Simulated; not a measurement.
# O4SmClBi, r2SCAN +U: a self-consistent calculation at fixed positions

Program: an electronic-structure code (development build), plane waves with its own PAW datasets. The cell is a crystal's, with a point defect. It was generated, and needn't be a real material.

## Input

Lengths are in Å, energies in eV and positions fractional. Keys for the starting density, mixing and convergence are left out.

```yaml
crystal:
  lattice:
    - [3.861533, 0.005456, -0.008676]
    - [0.005456, 3.894571, 0.06063]
    - [-0.019975, 0.139596, 9.13158]
  atoms:
    - { symbol: O, position: [0.499737, 0.009742, 0.833601] }
    - { symbol: O, position: [0.997124, 0.451671, 0.838533] }
    - { symbol: O, position: [0.482891, 0.064244, 0.156285] }
    - { symbol: O, position: [0.035978, 0.467961, 0.161115] }
    - { symbol: Sm, position: [0.005614, 0.986272, 0.988243] }
    - { symbol: Cl, position: [0.073747, 0.010303, 0.498957] }
    - { symbol: Bi, position: [0.43651, 0.492764, 0.722682] }
kpoints:
  mp_grid: { grid: [5, 5, 2], shift: [0.0, 0.0, 0.0] }
magnetization:
  spin_polarized: false
scf:
  occupations: { method: fermi_dirac }
hamiltonian:
  pseudopotentials: { kind: paw }
  xc: r2scan
  hubbard:
    projectors: all-electron-ortho-atomic
    sites: [{ species: Sm, l: f, u: 4.98, j: 0.84 }]
basis:
  ecutwfc: 500
```

## Result

- Free energy: -24018.4897 eV per cell, -3431.2128 eV per atom (its zero depends on the PAW datasets)
- Energy extrapolated to zero smearing: -24018.3580 eV per cell
- Valence electrons: 62
- k-points at the start of the run: 26
- Spin: not polarised

Electrons near each atom are the smooth valence density's integral over a sphere (radii in Å: O 0.95, Sm 1.40, Cl 1.28, Bi 1.40). The spheres may overlap, only waves up to 11 Å⁻¹ are summed, and the values aren't ionic charges.

| Atom | Electrons |
|---|---|
| O 1 | 5.75 |
| O 2 | 5.79 |
| O 3 | 5.28 |
| O 4 | 5.26 |
| Sm 5 | 13.66 |
| Cl 6 | 6.05 |
| Bi 7 | 12.82 |

Eigenvalues of the Hubbard occupation matrices (for one spin):

- Sm 5 4f: 0.01 0.01 0.01 0.01 0.66 0.96 0.98

Long-wave Fourier components of the smooth valence density, as its integral over the cell times exp(-iG·r), in electrons:

| h k l | d, Å | Re | Im |
|---|---|---|---|
| 0 0 1 | 9.128 | 18.0 | 14.6 |
| 0 0 2 | 4.564 | -2.83 | -1.88 |
| 0 1 0 | 3.893 | 5.48 | -4.65 |
| 1 0 0 | 3.861 | 5.69 | -7.79 |
| 0 1 1 | 3.622 | 6.71 | -9.05 |
| 1 0 -1 | 3.562 | 5.53 | 8.92 |
| 1 0 1 | 3.551 | 9.61 | -6.24 |
| 0 1 -1 | 3.542 | 7.71 | 6.25 |
| 0 0 3 | 3.043 | -8.70 | -5.79 |
| 0 1 2 | 3.008 | 18.3 | 6.73 |
| 1 0 -2 | 2.954 | 20.5 | -2.51 |
| 1 0 2 | 2.941 | 15.8 | 5.54 |
| 0 1 -2 | 2.918 | 19.9 | -1.51 |
| 1 1 0 | 2.746 | 0.63 | 2.09 |

This state isn't known to be the ground state.
